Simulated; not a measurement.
# Ca2Cu4O6, a composed functional: a self-consistent calculation at fixed positions

Program: an electronic-structure code (development build), plane waves with its own PAW datasets. The cell is strained, with displaced atoms. It was generated, and needn't be a real material.

## Input

Lengths are in Å, energies in eV and positions fractional. Keys for the starting density, mixing and convergence are left out.

```yaml
crystal:
  lattice:
    - [9.935613, -0.102151, -0.04195]
    - [-0.042623, 4.053914, -0.060453]
    - [-0.014778, -0.051039, 3.452743]
  atoms:
    - { symbol: Ca, position: [0.265249, 0.241142, 0.358253] }
    - { symbol: Ca, position: [0.760053, 0.7349, 0.631345] }
    - { symbol: Cu, position: [0.069737, 0.759701, 0.842839] }
    - { symbol: Cu, position: [0.418401, 0.767981, 0.843888] }
    - { symbol: Cu, position: [0.571265, 0.227273, 0.149953] }
    - { symbol: Cu, position: [0.902317, 0.267676, 0.149022] }
    - { symbol: O, position: [0.087089, 0.231388, 0.829005] }
    - { symbol: O, position: [0.429325, 0.1657, 0.797236] }
    - { symbol: O, position: [0.599772, 0.763976, 0.129344] }
    - { symbol: O, position: [0.910211, 0.772131, 0.117927] }
    - { symbol: O, position: [0.279854, 0.73712, 0.637448] }
    - { symbol: O, position: [0.752053, 0.212966, 0.436658] }
kpoints:
  mp_grid: { grid: [2, 5, 5], shift: [0.5, 0.5, 0.5] }
magnetization:
  spin_polarized: false
scf:
  occupations: { method: fermi_dirac }
  lower_state_search: "off"
hamiltonian:
  pseudopotentials: { kind: paw }
  xc: { exchange: b88, correlation: lda }
basis:
  ecutwfc: 420
```

## Result

- Free energy: -33805.5343 eV per cell, -2817.1279 eV per atom (its zero depends on the PAW datasets)
- Energy extrapolated to zero smearing: -33805.4444 eV per cell
- Valence electrons: 132
- k-points at the start of the run: 25
- Spin: not polarised

Electrons near each atom are the smooth valence density's integral over a sphere (radii in Å: Ca 1.40, Cu 1.40, O 0.95). The spheres may overlap, only waves up to 11 Å⁻¹ are summed, and the values aren't ionic charges.

| Atom | Electrons |
|---|---|
| Ca 1 | 8.70 |
| Ca 2 | 8.96 |
| Cu 3 | 18.87 |
| Cu 4 | 20.84 |
| Cu 5 | 18.99 |
| Cu 6 | 18.94 |
| O 7 | 5.65 |
| O 8 | 5.88 |
| O 9 | 5.69 |
| O 10 | 5.74 |
| O 11 | 5.97 |
| O 12 | 5.77 |

Long-wave Fourier components of the smooth valence density, as its integral over the cell times exp(-iG·r), in electrons:

| h k l | d, Å | Re | Im |
|---|---|---|---|
| 1 0 0 | 9.934 | -2.29 | 2.92 |
| 2 0 0 | 4.967 | 20.0 | 7.83 |
| 0 1 0 | 4.052 | 8.20 | 0.92 |
| 1 -1 0 | 3.780 | -22.2 | -3.23 |
| 1 1 0 | 3.725 | 10.9 | 0.20 |
| 0 0 1 | 3.451 | 29.7 | 4.47 |
| 3 0 0 | 3.311 | -1.73 | -1.46 |
| 1 0 -1 | 3.269 | -26.6 | 0.49 |
| 1 0 1 | 3.251 | 28.9 | 2.85 |
| 2 -1 0 | 3.172 | 4.61 | -2.91 |
| 2 1 0 | 3.108 | 3.10 | 0.79 |
| 2 0 -1 | 2.846 | 35.0 | -4.46 |
| 2 0 1 | 2.822 | 34.5 | 2.50 |
| 0 1 -1 | 2.667 | 46.7 | 0.52 |

This state isn't known to be the ground state.
